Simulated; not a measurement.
# Y2O4Cu2, a composed functional: a self-consistent calculation at fixed positions

Program: an electronic-structure code (development build), plane waves with its own PAW datasets. The cell matches entry 1531596 of the Crystallography Open Database, at 0.983 times its volume per atom.

## Input

Lengths are in Å, energies in eV and positions fractional. Keys for the starting density, mixing and convergence are left out.

```yaml
crystal:
  lattice:
    - [3.51844893, 0.0, 0.0]
    - [-1.75922446, 3.04706208, 0.0]
    - [0.0, 0.0, 11.33774355]
  atoms:
    - { symbol: "Y", position: [0.0, 0.0, 0.0] }
    - { symbol: "Y", position: [0.0, 0.0, 0.5] }
    - { symbol: O, position: [0.3333, 0.6667, 0.0905] }
    - { symbol: O, position: [0.6666, 0.3333, 0.5905] }
    - { symbol: O, position: [0.3333, 0.6667, 0.4095] }
    - { symbol: O, position: [0.6667, 0.3334, 0.9095] }
    - { symbol: Cu, position: [0.3333, 0.6667, 0.25] }
    - { symbol: Cu, position: [0.6666, 0.3333, 0.75] }
kpoints:
  mp_grid: { grid: [6, 6, 2], shift: [0.0, 0.0, 0.5] }
magnetization:
  spin_polarized: false
scf:
  occupations: { method: fermi_dirac }
  lower_state_search: "off"
hamiltonian:
  pseudopotentials: { kind: paw }
  xc: { exchange: r2scan, correlation: pbe }
basis:
  ecutwfc: 500
```

## Result

- Free energy: -23264.6252 eV per cell, -2908.0781 eV per atom (its zero depends on the PAW datasets)
- Energy extrapolated to zero smearing: -23264.6252 eV per cell
- Valence electrons: 84
- k-points at the start of the run: 36
- Spin: not polarised

Electrons near each atom are the smooth valence density's integral over a sphere (radii in Å: Y 1.40, O 0.95, Cu 1.40). The spheres may overlap, only waves up to 11 Å⁻¹ are summed, and the values aren't ionic charges.

| Atom | Electrons |
|---|---|
| Y 1 | 9.00 |
| Y 2 | 9.00 |
| O 3 | 5.82 |
| O 4 | 5.82 |
| O 5 | 5.82 |
| O 6 | 5.82 |
| Cu 7 | 19.12 |
| Cu 8 | 19.12 |

Long-wave Fourier components of the smooth valence density, as its integral over the cell times exp(-iG·r), in electrons:

| h k l | d, Å | Re | Im |
|---|---|---|---|
| 0 0 2 | 5.669 | -8.39 | 0.00 |
| 1 0 0 | 3.047 | -13.2 | -0.01 |
| 1 -1 0 | 3.047 | -13.2 | -0.01 |
| 0 1 0 | 3.047 | -13.2 | 0.00 |
| 1 0 1 | 2.943 | -33.4 | -0.01 |
| 1 0 -1 | 2.943 | 33.4 | 0.01 |
| 1 -1 1 | 2.943 | 33.4 | 0.01 |
| 1 -1 -1 | 2.943 | -33.4 | -0.01 |
| 0 1 1 | 2.943 | 33.4 | 0.00 |
| 0 1 -1 | 2.943 | -33.4 | 0.00 |
| 0 0 4 | 2.834 | 27.1 | 0.00 |
| 1 0 2 | 2.684 | 19.4 | 0.01 |
| 1 0 -2 | 2.684 | 19.4 | 0.00 |
| 1 -1 2 | 2.684 | 19.4 | 0.00 |

This state isn't known to be the ground state.
